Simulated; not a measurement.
# In2Nb2O8, PBE: a self-consistent calculation at fixed positions

Program: an electronic-structure code (development build), plane waves with its own PAW datasets. The cell matches entry 1524100 of the Crystallography Open Database, at 0.989 times its volume per atom.

## Input

Lengths are in Å, energies in eV and positions fractional. Keys for the starting density, mixing and convergence are left out.

```yaml
crystal:
  lattice:
    - [5.124938, 0.0, 0.0]
    - [0.0, 5.749515, 0.0]
    - [-0.095007, 0.0, 4.816644]
  atoms:
    - { symbol: In, position: [0.25, 0.3175, 0.5] }
    - { symbol: In, position: [0.75, 0.6825, 0.5] }
    - { symbol: Nb, position: [0.25, 0.8221, 0.0] }
    - { symbol: Nb, position: [0.75, 0.1779, 0.0] }
    - { symbol: O, position: [0.901, 0.382, 0.26] }
    - { symbol: O, position: [0.599, 0.382, 0.74] }
    - { symbol: O, position: [0.099, 0.618, 0.74] }
    - { symbol: O, position: [0.401, 0.618, 0.26] }
    - { symbol: O, position: [0.438, 0.102, 0.217] }
    - { symbol: O, position: [0.062, 0.102, 0.783] }
    - { symbol: O, position: [0.562, 0.898, 0.783] }
    - { symbol: O, position: [0.938, 0.898, 0.217] }
kpoints:
  mp_grid: { grid: [4, 3, 4], shift: [0.5, 0.5, 0.5] }
magnetization:
  spin_polarized: false
scf:
  occupations: { method: fermi_dirac }
  lower_state_search: "off"
hamiltonian:
  pseudopotentials: { kind: paw }
  xc: pbe
basis:
  ecutwfc: 420
```

## Result

- Free energy: -24846.4869 eV per cell, -2070.5406 eV per atom (its zero depends on the PAW datasets)
- Energy extrapolated to zero smearing: -24846.4869 eV per cell
- Valence electrons: 100
- k-points at the start of the run: 16
- Spin: not polarised

Electrons near each atom are the smooth valence density's integral over a sphere (radii in Å: In 1.40, Nb 1.40, O 0.95). The spheres may overlap, only waves up to 11 Å⁻¹ are summed, and the values aren't ionic charges.

| Atom | Electrons |
|---|---|
| In 1 | 11.66 |
| In 2 | 11.66 |
| Nb 3 | 12.16 |
| Nb 4 | 12.16 |
| O 5 | 5.78 |
| O 6 | 5.78 |
| O 7 | 5.78 |
| O 8 | 5.78 |
| O 9 | 5.78 |
| O 10 | 5.78 |
| O 11 | 5.78 |
| O 12 | 5.78 |

Long-wave Fourier components of the smooth valence density, as its integral over the cell times exp(-iG·r), in electrons:

| h k l | d, Å | Re | Im |
|---|---|---|---|
| 0 1 0 | 5.750 | 1.68 | 0.00 |
| 0 0 1 | 4.817 | 2.12 | 0.00 |
| 1 1 0 | 3.825 | 1.97 | 0.00 |
| 1 -1 0 | 3.825 | -1.97 | 0.00 |
| 0 1 1 | 3.692 | 18.3 | 0.00 |
| 0 1 -1 | 3.692 | 18.3 | 0.00 |
| 1 1 -1 | 3.017 | 24.5 | 0.00 |
| 1 -1 -1 | 3.017 | -24.5 | 0.00 |
| 1 1 1 | 2.974 | 23.9 | 0.00 |
| 1 -1 1 | 2.974 | -23.9 | 0.00 |
| 0 2 0 | 2.875 | -10.9 | 0.00 |
| 2 0 0 | 2.562 | -7.46 | 0.00 |
| 1 2 0 | 2.507 | 3.19 | 0.00 |
| 1 -2 0 | 2.507 | -3.19 | 0.00 |

This state isn't known to be the ground state.
